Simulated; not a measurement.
# As2, r2SCAN: a self-consistent calculation at fixed positions

Program: an electronic-structure code (development build), plane waves with its own PAW datasets. The cell is a known structure type with other elements put in, then strained and with its atoms displaced. It was generated, and needn't be a real material.

## Input

Lengths are in Å, energies in eV and positions fractional. Keys for the starting density, mixing and convergence are left out.

```yaml
crystal:
  lattice:
    - [1.595682, 2.757768, 0.001449]
    - [-1.59782, 2.759003, -0.000804]
    - [0.003552, 0.000587, 5.019255]
  atoms:
    - { symbol: As, position: [0.262758, 0.458725, 0.267207] }
    - { symbol: As, position: [0.686857, 0.589073, 0.778874] }
kpoints:
  mp_grid: { grid: [6, 6, 4], shift: [0.0, 0.5, 0.0] }
magnetization:
  spin_polarized: false
scf:
  occupations: { method: fermi_dirac, width: 0.0218 }
  lower_state_search: "off"
hamiltonian:
  pseudopotentials: { kind: paw }
  xc: r2scan
basis:
  ecutwfc: 500
```

## Result

- Free energy: -9727.5556 eV per cell, -4863.7778 eV per atom (its zero depends on the PAW datasets)
- Energy extrapolated to zero smearing: -9727.5544 eV per cell
- Valence electrons: 30
- k-points at the start of the run: 72
- Spin: not polarised

Electrons near each atom are the smooth valence density's integral over a sphere (radii in Å: As 1.40). The spheres may overlap, only waves up to 11 Å⁻¹ are summed, and the values aren't ionic charges.

| Atom | Electrons |
|---|---|
| As 1 | 13.63 |
| As 2 | 13.63 |

Long-wave Fourier components of the smooth valence density, as its integral over the cell times exp(-iG·r), in electrons:

| h k l | d, Å | Re | Im |
|---|---|---|---|
| 0 0 1 | 5.019 | 0.92 | -0.13 |
| 0 1 0 | 2.765 | -17.1 | 2.58 |
| 1 0 0 | 2.763 | -4.38 | -0.70 |
| 1 1 0 | 2.758 | -3.19 | -0.03 |
| 0 0 2 | 2.510 | -16.7 | 4.98 |
| 0 1 -1 | 2.423 | 6.20 | -0.03 |
| 1 0 1 | 2.422 | -16.6 | -0.23 |
| 0 1 1 | 2.421 | -7.03 | 2.13 |
| 1 0 -1 | 2.419 | 15.6 | 4.87 |
| 1 1 1 | 2.418 | 16.4 | -2.26 |
| 1 1 -1 | 2.417 | -16.6 | -2.56 |
| 0 1 -2 | 1.859 | 12.3 | 1.73 |
| 1 0 2 | 1.859 | 2.17 | -0.29 |
| 0 1 2 | 1.857 | 10.5 | -4.96 |

This state isn't known to be the ground state.
